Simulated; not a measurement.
# Pb2C2O6, LDA with spin-orbit coupling: a self-consistent calculation at fixed positions

Program: an electronic-structure code (development build), plane waves with its own PAW datasets. The cell is a known structure type with other elements put in, at an estimated volume. It was generated, and needn't be a real material.

## Input

Lengths are in Å, energies in eV and positions fractional. Keys for the starting density, mixing and convergence are left out.

```yaml
crystal:
  lattice:
    - [2.059818, -4.69241, 0.0]
    - [2.059818, -1.894098, -4.293136]
    - [4.314892, 1.894098, 4.293136]
  atoms:
    - { symbol: Pb, position: [0.0, 0.0, 0.0] }
    - { symbol: Pb, position: [0.5, 0.0, 0.5] }
    - { symbol: C, position: [0.75, 0.5, 0.75] }
    - { symbol: C, position: [0.25, 0.5, 0.25] }
    - { symbol: O, position: [0.25, 0.5, 0.75] }
    - { symbol: O, position: [0.25, 0.0, 0.75] }
    - { symbol: O, position: [0.75, 0.0, 0.75] }
    - { symbol: O, position: [0.75, 0.5, 0.25] }
    - { symbol: O, position: [0.75, 0.0, 0.25] }
    - { symbol: O, position: [0.25, 0.0, 0.25] }
kpoints:
  mp_grid: { grid: [4, 5, 3], shift: [0.0, 0.5, 0.5] }
magnetization:
  noncollinear: true
  spin_orbit: true
scf:
  occupations: { method: fermi_dirac }
hamiltonian:
  pseudopotentials: { kind: paw_fr }
  xc: lda
basis:
  ecutwfc: 420
```

## Result

- Free energy: -27064.6787 eV per cell, -2706.4679 eV per atom (its zero depends on the PAW datasets)
- Energy extrapolated to zero smearing: -27064.5252 eV per cell
- Valence electrons: 72
- k-points at the start of the run: 31
- Spin: spinor wavefunctions, with every site's spin moment under 0.01 μB

Electrons near each atom are the smooth valence density's integral over a sphere (radii in Å: Pb 1.40, C 1.06, O 0.95). The spheres may overlap, only waves up to 11 Å⁻¹ are summed, and the values aren't ionic charges.

| Atom | Electrons |
|---|---|
| Pb 1 | 12.66 |
| Pb 2 | 12.66 |
| C 3 | 2.72 |
| C 4 | 2.72 |
| O 5 | 5.56 |
| O 6 | 5.56 |
| O 7 | 5.56 |
| O 8 | 5.56 |
| O 9 | 5.56 |
| O 10 | 5.56 |

Long-wave Fourier components of the smooth valence density, as its integral over the cell times exp(-iG·r), in electrons:

| h k l | d, Å | Re | Im |
|---|---|---|---|
| 0 1 0 | 3.931 | 23.4 | 0.00 |
| 1 1 -1 | 3.931 | 23.4 | 0.00 |
| 1 0 1 | 3.931 | 23.4 | 0.00 |
| 0 1 -2 | 3.064 | 9.99 | 0.00 |
| 1 0 -1 | 3.064 | 9.99 | 0.00 |
| 1 1 1 | 3.064 | 9.99 | 0.00 |
| 0 0 2 | 2.823 | -15.1 | 0.00 |
| 1 2 -1 | 2.562 | 7.82 | 0.00 |
| 1 -1 1 | 2.562 | 7.83 | 0.00 |
| 2 1 0 | 2.562 | 7.83 | 0.00 |
| 0 2 -2 | 2.147 | -11.9 | 0.00 |
| 2 0 0 | 2.147 | -11.9 | 0.00 |
| 2 2 0 | 2.147 | -11.9 | 0.00 |
| 0 2 0 | 1.966 | 27.8 | 0.00 |

A later search on this cell and these settings reached a state 22 meV per atom lower, so the state above isn't the ground state.
